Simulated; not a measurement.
# Sm2Au2, PBE: a self-consistent calculation at fixed positions

Program: an electronic-structure code (development build), plane waves with its own PAW datasets. The cell is a known structure type with other elements put in, then strained and with its atoms displaced. It was generated, and needn't be a real material.

## Input

Lengths are in Å, energies in eV and positions fractional. Keys for the starting density, mixing and convergence are left out.

```yaml
crystal:
  lattice:
    - [2.213971, 3.571627, 0.086537]
    - [-2.030885, 3.465922, 0.162499]
    - [-0.099378, 0.188103, 5.546201]
  atoms:
    - { symbol: Sm, position: [0.360738, 0.340333, 0.255702] }
    - { symbol: Sm, position: [0.646591, 0.638785, 0.751208] }
    - { symbol: Au, position: [0.022404, 0.995418, 0.986607] }
    - { symbol: Au, position: [0.005624, 0.023358, 0.47683] }
kpoints:
  mp_grid: { grid: [5, 5, 3], shift: [0.0, 0.5, 0.0] }
magnetization:
  spin_polarized: false
scf:
  occupations: { method: fermi_dirac }
  lower_state_search: "off"
hamiltonian:
  pseudopotentials: { kind: paw }
  xc: pbe
basis:
  ecutwfc: 420
```

## Result

- Free energy: -42778.7553 eV per cell, -10694.6888 eV per atom (its zero depends on the PAW datasets)
- Energy extrapolated to zero smearing: -42778.0688 eV per cell
- Valence electrons: 70
- k-points at the start of the run: 38
- Spin: not polarised

Electrons near each atom are the smooth valence density's integral over a sphere (radii in Å: Sm 1.40, Au 1.40). The spheres may overlap, only waves up to 11 Å⁻¹ are summed, and the values aren't ionic charges.

| Atom | Electrons |
|---|---|
| Sm 1 | 14.10 |
| Sm 2 | 14.06 |
| Au 3 | 18.27 |
| Au 4 | 18.29 |

Long-wave Fourier components of the smooth valence density, as its integral over the cell times exp(-iG·r), in electrons:

| h k l | d, Å | Re | Im |
|---|---|---|---|
| 0 0 1 | 5.533 | -0.25 | -0.99 |
| 1 0 0 | 3.716 | 14.3 | -2.12 |
| 0 1 0 | 3.546 | 14.6 | -2.36 |
| 1 1 0 | 3.509 | 20.9 | -4.11 |
| 1 0 1 | 3.090 | -13.7 | -1.38 |
| 0 1 1 | 3.082 | -14.3 | 0.76 |
| 1 0 -1 | 3.080 | 14.0 | -0.54 |
| 1 1 1 | 3.063 | 17.2 | 0.48 |
| 0 1 -1 | 2.898 | 14.1 | 3.84 |
| 1 1 -1 | 2.873 | -15.6 | 0.39 |
| 0 0 2 | 2.767 | 5.05 | 5.64 |
| 0 1 2 | 2.257 | 24.2 | 3.04 |
| 1 1 2 | 2.251 | 19.6 | 1.39 |
| 1 0 2 | 2.223 | 24.0 | 1.80 |

This state isn't known to be the ground state.
